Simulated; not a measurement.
# Y2SnZn, HSE06: a self-consistent calculation at fixed positions

Program: an electronic-structure code (development build), plane waves with its own PAW datasets. The cell is a known structure type with other elements put in, then strained and with its atoms displaced. It was generated, and needn't be a real material.

## Input

Lengths are in Å, energies in eV and positions fractional. Keys for the starting density, mixing and convergence are left out.

```yaml
crystal:
  lattice:
    - [0.022274, 3.921689, 3.868903]
    - [3.912394, 0.016294, 3.874883]
    - [3.909468, 3.924744, 0.019219]
  atoms:
    - { symbol: "Y", position: [0.258195, 0.259982, 0.245623] }
    - { symbol: "Y", position: [0.748007, 0.759715, 0.749362] }
    - { symbol: Sn, position: [0.991661, 0.003098, 0.001334] }
    - { symbol: Zn, position: [0.49713, 0.51241, 0.495746] }
kpoints:
  mp_grid: { grid: [2, 2, 2], shift: [0, 0, 0] }
magnetization:
  spin_polarized: false
scf:
  occupations: { method: fermi_dirac, width: 0.0232 }
hamiltonian:
  pseudopotentials: { kind: paw }
  xc: hse06
basis:
  ecutwfc: 420
```

## Result

The hybrid ran on the mesh above. Its free energy and density were then corrected to a 4×4×4 mesh, by adding the change that a PBE run showed between the two meshes.

- Free energy: -17051.2047 eV per cell, -4262.8012 eV per atom (its zero depends on the PAW datasets)
- Valence electrons: 48
- k-points at the start of the run: 8
- Spin: not polarised

Electrons near each atom are the smooth valence density's integral over a sphere (radii in Å: Y 1.40, Sn 1.40, Zn 1.40). The spheres may overlap, only waves up to 11 Å⁻¹ are summed, and the values aren't ionic charges.

| Atom | Electrons |
|---|---|
| Y 1 | 8.67 |
| Y 2 | 8.66 |
| Sn 3 | 12.23 |
| Zn 4 | 11.04 |

Long-wave Fourier components of the smooth valence density, as its integral over the cell times exp(-iG·r), in electrons:

| h k l | d, Å | Re | Im |
|---|---|---|---|
| 1 1 1 | 4.517 | 0.99 | 0.58 |
| 0 1 0 | 4.492 | 0.66 | 0.58 |
| 0 0 1 | 4.487 | 0.82 | -0.36 |
| 1 0 0 | 4.482 | 0.12 | 0.38 |
| 1 0 1 | 3.915 | 6.18 | 0.92 |
| 0 1 1 | 3.900 | 6.21 | -0.16 |
| 1 1 0 | 3.862 | 6.39 | 0.84 |
| 1 1 2 | 2.770 | 25.0 | -0.39 |
| 1 -1 0 | 2.756 | 24.8 | 1.72 |
| 2 1 1 | 2.754 | 24.7 | -0.38 |
| 1 2 1 | 2.753 | 24.7 | -2.06 |
| 0 1 -1 | 2.745 | 24.6 | -1.62 |
| 1 0 -1 | 2.735 | 24.6 | 0.08 |
| 2 1 2 | 2.364 | -1.21 | 0.37 |

This state isn't known to be the ground state.
